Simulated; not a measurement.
# K2Nb2S8Ag4, r2SCAN: a self-consistent calculation at fixed positions

Program: an electronic-structure code (development build), plane waves with its own PAW datasets. The cell is a known structure type with other elements put in, at an estimated volume. It was generated, and needn't be a real material.

## Input

Lengths are in Å, energies in eV and positions fractional. Keys for the starting density, mixing and convergence are left out.

```yaml
crystal:
  lattice:
    - [-7.510705, 0.0, 0.0]
    - [0.0, 0.0, 5.523904]
    - [0.0, 9.22866, 2.761952]
  atoms:
    - { symbol: K, position: [0.75, 0.4585, 0.362] }
    - { symbol: K, position: [0.25, 0.8205, 0.638] }
    - { symbol: Nb, position: [0.75, 0.9982, 0.77926] }
    - { symbol: Nb, position: [0.25, 0.77746, 0.22074] }
    - { symbol: S, position: [0.75, 0.64814, 0.99196] }
    - { symbol: S, position: [0.25, 0.6401, 0.00804] }
    - { symbol: Ag, position: [0.75, 0.47267, 0.78263] }
    - { symbol: Ag, position: [0.25, 0.2553, 0.21737] }
    - { symbol: S, position: [0.00575, 0.24472, 0.782] }
    - { symbol: S, position: [0.99425, 0.02672, 0.218] }
    - { symbol: S, position: [0.49425, 0.24472, 0.782] }
    - { symbol: S, position: [0.50575, 0.02672, 0.218] }
    - { symbol: Ag, position: [0.0, 0.91155, 0.0] }
    - { symbol: Ag, position: [0.5, 0.91155, 0.0] }
    - { symbol: S, position: [0.75, 0.85879, 0.57522] }
    - { symbol: S, position: [0.25, 0.43401, 0.42478] }
kpoints:
  mp_grid: { grid: [3, 4, 2], shift: [0.5, 0.0, 0.0] }
magnetization:
  spin_polarized: false
scf:
  occupations: { method: gaussian, width: 0.0109 }
  lower_state_search: "off"
hamiltonian:
  pseudopotentials: { kind: paw }
  xc: r2scan
basis:
  ecutwfc: 500
```

## Result

- Free energy: -49886.0270 eV per cell, -3117.8767 eV per atom (its zero depends on the PAW datasets)
- Energy extrapolated to zero smearing: -49886.0270 eV per cell
- Valence electrons: 168
- k-points at the start of the run: 12
- Spin: not polarised

Electrons near each atom are the smooth valence density's integral over a sphere (radii in Å: K 1.40, Nb 1.40, S 1.32, Ag 1.40). The spheres may overlap, only waves up to 11 Å⁻¹ are summed, and the values aren't ionic charges.

| Atom | Electrons |
|---|---|
| K 1 | 7.79 |
| K 2 | 7.79 |
| Nb 3 | 11.65 |
| Nb 4 | 11.65 |
| S 5 | 5.55 |
| S 6 | 5.55 |
| Ag 7 | 18.51 |
| Ag 8 | 18.51 |
| S 9 | 5.54 |
| S 10 | 5.54 |
| S 11 | 5.54 |
| S 12 | 5.54 |
| Ag 13 | 18.50 |
| Ag 14 | 18.50 |
| S 15 | 5.40 |
| S 16 | 5.40 |

Long-wave Fourier components of the smooth valence density, as its integral over the cell times exp(-iG·r), in electrons:

| h k l | d, Å | Re | Im |
|---|---|---|---|
| 0 0 1 | 9.229 | 42.8 | 0.00 |
| 1 0 1 | 5.825 | -46.8 | 0.00 |
| 1 0 -1 | 5.825 | 46.8 | 0.00 |
| 0 1 0 | 5.292 | 21.8 | 10.9 |
| 0 1 1 | 5.292 | 21.8 | 10.9 |
| 0 0 2 | 4.614 | -19.4 | 0.00 |
| 1 1 0 | 4.326 | -1.57 | -9.21 |
| 1 1 1 | 4.326 | 1.57 | 9.21 |
| 1 -1 0 | 4.326 | 1.57 | -9.21 |
| 1 -1 -1 | 4.326 | -1.57 | 9.21 |
| 0 1 2 | 4.110 | 29.2 | 18.9 |
| 0 1 -1 | 4.110 | 29.2 | 18.9 |
| 1 0 2 | 3.932 | -24.4 | 0.00 |
| 1 0 -2 | 3.932 | 24.4 | 0.00 |

This state isn't known to be the ground state.
